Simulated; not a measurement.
# In3Er, r2SCAN: a self-consistent calculation at fixed positions

Program: an electronic-structure code (development build), plane waves with its own PAW datasets. The cell matches entry 1525489 of the Crystallography Open Database, at 0.991 times its volume per atom.

## Input

Lengths are in Å, energies in eV and positions fractional. Keys for the starting density, mixing and convergence are left out.

```yaml
crystal:
  lattice:
    - [4.538532, 0.0, 0.0]
    - [0.0, 4.538532, 0.0]
    - [0.0, 0.0, 4.538532]
  atoms:
    - { symbol: In, position: [0.0, 0.5, 0.5] }
    - { symbol: In, position: [0.5, 0.0, 0.5] }
    - { symbol: In, position: [0.5, 0.5, 0.0] }
    - { symbol: Er, position: [0.0, 0.0, 0.0] }
kpoints:
  mp_grid: { grid: [4, 4, 4], shift: [0.0, 0.0, 0.0] }
magnetization:
  spin_polarized: false
scf:
  occupations: { method: gaussian, width: 0.0599 }
  lower_state_search: standard
hamiltonian:
  pseudopotentials: { kind: paw }
  xc: r2scan
basis:
  ecutwfc: 500
```

## Result

- Free energy: -28933.9750 eV per cell, -7233.4937 eV per atom (its zero depends on the PAW datasets)
- Energy extrapolated to zero smearing: -28933.9435 eV per cell
- Valence electrons: 61
- k-points at the start of the run: 36 (the crystal's symmetry wasn't imposed)
- Spin: not polarised

Electrons near each atom are the smooth valence density's integral over a sphere (radii in Å: In 1.40, Er 1.40). The spheres may overlap, only waves up to 11 Å⁻¹ are summed, and the values aren't ionic charges.

| Atom | Electrons |
|---|---|
| In 1 | 11.52 |
| In 2 | 11.52 |
| In 3 | 11.52 |
| Er 4 | 20.03 |

Long-wave Fourier components of the smooth valence density, as its integral over the cell times exp(-iG·r), in electrons:

| h k l | d, Å | Re | Im |
|---|---|---|---|
| 0 0 1 | 4.538 | 7.90 | 0.00 |
| 0 1 0 | 4.538 | 7.90 | 0.00 |
| 1 0 0 | 4.538 | 7.90 | 0.00 |
| 0 1 1 | 3.209 | 7.06 | 0.00 |
| 0 1 -1 | 3.209 | 7.06 | 0.00 |
| 1 0 1 | 3.209 | 7.06 | 0.00 |
| 1 0 -1 | 3.209 | 7.06 | 0.00 |
| 1 1 0 | 3.209 | 7.06 | 0.00 |
| 1 -1 0 | 3.209 | 7.06 | 0.00 |
| 1 1 1 | 2.620 | 33.0 | 0.00 |
| 1 1 -1 | 2.620 | 33.0 | 0.00 |
| 1 -1 1 | 2.620 | 33.0 | 0.00 |
| 1 -1 -1 | 2.620 | 33.0 | 0.00 |
| 0 0 2 | 2.269 | 28.5 | 0.00 |

This state isn't known to be the ground state.
